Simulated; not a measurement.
# Y2Ge2Ti2, HSE06: a self-consistent calculation at fixed positions

Program: an electronic-structure code (development build), plane waves with its own PAW datasets. The cell matches entry 1521601 of the Crystallography Open Database, at 0.994 times its volume per atom.

## Input

Lengths are in Å, energies in eV and positions fractional. Keys for the starting density, mixing and convergence are left out.

```yaml
crystal:
  lattice:
    - [4.040977, 0.0, 0.0]
    - [0.0, 4.040977, 0.0]
    - [0.0, 0.0, 7.614882]
  atoms:
    - { symbol: "Y", position: [0.25, 0.25, 0.658] }
    - { symbol: "Y", position: [0.75, 0.75, 0.342] }
    - { symbol: Ge, position: [0.25, 0.25, 0.257] }
    - { symbol: Ge, position: [0.75, 0.75, 0.743] }
    - { symbol: Ti, position: [0.75, 0.25, 0.0], spin: 1.0 }
    - { symbol: Ti, position: [0.25, 0.75, 0.0], spin: 1.0 }
kpoints:
  mp_grid: { grid: [5, 5, 3], shift: [0, 0, 0] }
magnetization:
  spin_polarized: true
scf:
  occupations: { method: fermi_dirac }
hamiltonian:
  pseudopotentials: { kind: paw }
  xc: hse06
basis:
  ecutwfc: 420
```

## Result

- Free energy: -21296.7491 eV per cell, -3549.4582 eV per atom (its zero depends on the PAW datasets)
- Energy extrapolated to zero smearing: -21296.7088 eV per cell
- Valence electrons: 74
- k-points at the start of the run: 12
- Spin: collinear
- Total spin moment of the cell: about 1.2 μB

Electrons near each atom are the smooth valence density's integral over a sphere (radii in Å: Y 1.40, Ge 1.40, Ti 1.40). The spheres may overlap, only waves up to 11 Å⁻¹ are summed, and the values aren't ionic charges. The spin moments are the program's own, from other spheres that don't overlap.

| Atom | Electrons | Spin moment, μB |
|---|---|---|
| Y 1 | 8.87 | -0.11 |
| Y 2 | 8.87 | -0.11 |
| Ge 3 | 13.17 | -0.02 |
| Ge 4 | 13.17 | -0.02 |
| Ti 5 | 10.80 | 0.75 |
| Ti 6 | 10.80 | 0.75 |

Long-wave Fourier components of the smooth valence density, as its integral over the cell times exp(-iG·r), in electrons:

| h k l | d, Å | Re | Im |
|---|---|---|---|
| 0 0 1 | 7.615 | 10.3 | 0.00 |
| 0 0 2 | 3.807 | -10.2 | 0.00 |
| 0 1 1 | 3.570 | -10.8 | 0.00 |
| 0 1 -1 | 3.570 | 10.8 | 0.00 |
| 1 0 1 | 3.570 | -10.8 | 0.00 |
| 1 0 -1 | 3.570 | 10.8 | 0.00 |
| 1 1 0 | 2.857 | -15.0 | 0.00 |
| 1 -1 0 | 2.857 | 15.0 | 0.00 |
| 0 1 2 | 2.771 | -6.88 | 0.00 |
| 0 1 -2 | 2.771 | 6.88 | 0.00 |
| 1 0 2 | 2.771 | -6.88 | 0.00 |
| 1 0 -2 | 2.771 | 6.88 | 0.00 |
| 1 1 1 | 2.675 | 18.8 | 0.00 |
| 1 1 -1 | 2.675 | 18.8 | 0.00 |

This state isn't known to be the ground state.
